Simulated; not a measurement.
# CsAu, r2SCAN: a self-consistent calculation at fixed positions

Program: an electronic-structure code (development build), plane waves with its own PAW datasets. The cell is strained, with displaced atoms. It was generated, and needn't be a real material.

## Input

Lengths are in Å, energies in eV and positions fractional. Keys for the starting density, mixing and convergence are left out.

```yaml
crystal:
  lattice:
    - [4.228278, -0.024217, -0.00603]
    - [-0.024217, 4.248543, 0.000404]
    - [-0.00603, 0.000404, 4.232793]
  atoms:
    - { symbol: Cs, position: [0.499226, 0.485242, 0.546626] }
    - { symbol: Au, position: [0.990901, 0.991429, 0.027557] }
kpoints:
  mp_grid: { grid: [4, 4, 4], shift: [0.0, 0.5, 0.0] }
magnetization:
  spin_polarized: false
scf:
  occupations: { method: fermi_dirac }
  lower_state_search: "off"
hamiltonian:
  pseudopotentials: { kind: paw }
  xc: r2scan
basis:
  ecutwfc: 500
```

## Result

- Free energy: -18850.1416 eV per cell, -9425.0708 eV per atom (its zero depends on the PAW datasets)
- Energy extrapolated to zero smearing: -18850.1416 eV per cell
- Valence electrons: 28
- k-points at the start of the run: 32
- Spin: not polarised

Electrons near each atom are the smooth valence density's integral over a sphere (radii in Å: Cs 1.40, Au 1.40). The spheres may overlap, only waves up to 11 Å⁻¹ are summed, and the values aren't ionic charges.

| Atom | Electrons |
|---|---|
| Cs 1 | 6.68 |
| Au 2 | 17.81 |

Long-wave Fourier components of the smooth valence density, as its integral over the cell times exp(-iG·r), in electrons:

| h k l | d, Å | Re | Im |
|---|---|---|---|
| 0 1 0 | 4.248 | 9.97 | 0.34 |
| 0 0 1 | 4.233 | 9.96 | -1.14 |
| 1 0 0 | 4.228 | 9.94 | 0.83 |
| 1 -1 0 | 3.014 | 14.9 | -0.22 |
| 0 1 1 | 2.999 | 14.6 | -1.99 |
| 0 1 -1 | 2.998 | 14.2 | 3.77 |
| 1 0 -1 | 2.996 | 14.3 | 3.56 |
| 1 0 1 | 2.987 | 14.5 | -2.19 |
| 1 1 0 | 2.980 | 14.6 | 1.59 |
| 1 -1 -1 | 2.458 | 7.65 | 1.31 |
| 1 -1 1 | 2.453 | 7.74 | -0.95 |
| 1 1 -1 | 2.439 | 7.47 | 1.99 |
| 1 1 1 | 2.434 | 7.72 | -0.25 |
| 0 2 0 | 2.124 | 8.64 | 1.00 |

This state isn't known to be the ground state.
